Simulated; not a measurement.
# Cu2Mo2O8, r2SCAN: a self-consistent calculation at fixed positions

Program: an electronic-structure code (development build), plane waves with its own PAW datasets. The cell is a slab in vacuum. It was generated, and needn't be a real material.

## Input

Lengths are in Å, energies in eV and positions fractional. Keys for the starting density, mixing and convergence are left out.

```yaml
crystal:
  lattice:
    - [4.698196, 0.0, 0.0]
    - [0.217449, 5.929672, 0.0]
    - [0.0, 0.0, 21.43203042]
  atoms:
    - { symbol: Cu, position: [0.504591, 0.635045, 0.40633049] }
    - { symbol: Cu, position: [0.450651, 0.323704, 0.51957409] }
    - { symbol: Mo, position: [0.995593, 0.146561, 0.39660265] }
    - { symbol: Mo, position: [0.892356, 0.836774, 0.51653121] }
    - { symbol: O, position: [0.23013, 0.358294, 0.44508591] }
    - { symbol: O, position: [0.687231, 0.6433, 0.47127899] }
    - { symbol: O, position: [0.208812, 0.885481, 0.4427995] }
    - { symbol: O, position: [0.709485, 0.094922, 0.47185106] }
    - { symbol: O, position: [0.7044, 0.41965, 0.60339735] }
    - { symbol: O, position: [0.171606, 0.604952, 0.55165021] }
    - { symbol: O, position: [0.659036, 0.864725, 0.58726173] }
    - { symbol: O, position: [0.174448, 0.08754, 0.55799169] }
kpoints:
  mp_grid: { grid: [4, 3, 1], shift: [0.0, 0.5, 0.0] }
magnetization:
  spin_polarized: false
scf:
  occupations: { method: fermi_dirac }
  lower_state_search: "off"
hamiltonian:
  pseudopotentials: { kind: paw }
  xc: r2scan
efield:
  axis: 3
  dipole_correction: true
  amplitude: -0.108
basis:
  ecutwfc: 500
```

## Result

- Free energy: -27724.8924 eV per cell, -2310.4077 eV per atom (its zero depends on the PAW datasets)
- Energy extrapolated to zero smearing: -27724.6050 eV per cell
- Valence electrons: 114
- k-points at the start of the run: 7
- Spin: not polarised

Electrons near each atom are the smooth valence density's integral over a sphere (radii in Å: Cu 1.40, Mo 1.40, O 0.95). The spheres may overlap, only waves up to 11 Å⁻¹ are summed, and the values aren't ionic charges.

| Atom | Electrons |
|---|---|
| Cu 1 | 19.09 |
| Cu 2 | 18.44 |
| Mo 3 | 12.40 |
| Mo 4 | 13.24 |
| O 5 | 5.56 |
| O 6 | 5.89 |
| O 7 | 5.57 |
| O 8 | 5.66 |
| O 9 | 5.13 |
| O 10 | 5.43 |
| O 11 | 5.43 |
| O 12 | 5.36 |

Long-wave Fourier components of the smooth valence density, as its integral over the cell times exp(-iG·r), in electrons:

| h k l | d, Å | Re | Im |
|---|---|---|---|
| 0 0 1 | 21.432 | -103 | -10.3 |
| 0 0 2 | 10.716 | 74.7 | 15.7 |
| 0 0 3 | 7.144 | -39.1 | -13.8 |
| 0 1 0 | 5.930 | -5.38 | 0.79 |
| 0 1 1 | 5.715 | 6.69 | 0.26 |
| 0 1 -1 | 5.715 | 2.49 | -1.14 |
| 0 0 4 | 5.358 | 7.93 | 5.83 |
| 0 1 2 | 5.188 | -6.57 | -2.41 |
| 0 1 -2 | 5.188 | 1.65 | 0.85 |
| 1 0 0 | 4.695 | -14.7 | 1.84 |
| 1 0 1 | 4.586 | 10.1 | 0.02 |
| 1 0 -1 | 4.586 | 17.2 | -2.03 |
| 0 1 3 | 4.563 | 5.34 | 5.67 |
| 0 1 -3 | 4.563 | -5.94 | 0.61 |

This state isn't known to be the ground state.
